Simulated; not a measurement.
# SrCoO3, a composed functional: a self-consistent calculation at fixed positions

Program: an electronic-structure code (development build), plane waves with its own PAW datasets. The cell is disordered. It was generated, and needn't be a real material.

## Input

Lengths are in Å, energies in eV and positions fractional. Keys for the starting density, mixing and convergence are left out.

```yaml
crystal:
  lattice:
    - [4.665839, -0.629483, 0.309281]
    - [0.440191, 4.073482, -1.419616]
    - [-0.097544, 0.715117, 3.044407]
  atoms:
    - { symbol: Sr, position: [0.247988, 0.521898, 0.194556] }
    - { symbol: Co, position: [0.655962, 0.040015, 0.162034] }
    - { symbol: O, position: [0.932656, 0.820318, 0.723826] }
    - { symbol: O, position: [0.753406, 0.503049, 0.879811] }
    - { symbol: O, position: [0.263056, 0.99094, 0.783757] }
kpoints:
  mp_grid: { grid: [4, 4, 6], shift: [0.5, 0.0, 0.5] }
magnetization:
  spin_polarized: false
scf:
  occupations: { method: fermi_dirac }
  lower_state_search: "off"
hamiltonian:
  pseudopotentials: { kind: paw }
  xc:
    exchange: { pbe: { weight: 1.0, kappa: 0.866, mu: 0.2386 } }
    correlation: lda
basis:
  ecutwfc: 420
```

## Result

- Free energy: -10488.5196 eV per cell, -2097.7039 eV per atom (its zero depends on the PAW datasets)
- Energy extrapolated to zero smearing: -10488.4104 eV per cell
- Valence electrons: 45
- k-points at the start of the run: 48
- Spin: not polarised

Electrons near each atom are the smooth valence density's integral over a sphere (radii in Å: Sr 1.40, Co 1.39, O 0.95). The spheres may overlap, only waves up to 11 Å⁻¹ are summed, and the values aren't ionic charges.

| Atom | Electrons |
|---|---|
| Sr 1 | 8.17 |
| Co 2 | 16.19 |
| O 3 | 5.55 |
| O 4 | 5.54 |
| O 5 | 5.60 |

Long-wave Fourier components of the smooth valence density, as the integral over the cell of the density times exp(-iG·r), in electrons:

| h k l | d, Å | Re | Im |
|---|---|---|---|
| 1 0 0 | 4.713 | -3.70 | 7.55 |
| 0 1 0 | 4.307 | 9.72 | 2.34 |
| 1 -1 0 | 3.255 | -7.76 | 1.40 |
| 0 0 1 | 3.111 | 12.0 | -3.55 |
| 1 1 0 | 3.108 | -3.86 | 12.1 |
| 0 1 -1 | 2.660 | 7.98 | 1.17 |
| 1 0 -1 | 2.599 | -8.21 | -3.14 |
| 1 0 1 | 2.593 | 0.17 | 14.2 |
| 0 1 1 | 2.403 | -3.00 | -5.13 |
| 2 0 0 | 2.357 | -12.4 | -6.69 |
| 1 -1 1 | 2.344 | 12.4 | 11.4 |
| 1 1 -1 | 2.291 | -15.9 | -0.16 |
| 1 -1 -1 | 2.165 | -20.6 | -7.01 |
| 0 2 0 | 2.153 | 16.2 | -2.87 |

This state isn't known to be the ground state. Spin polarisation was switched off, and a magnetic state may lie much lower.
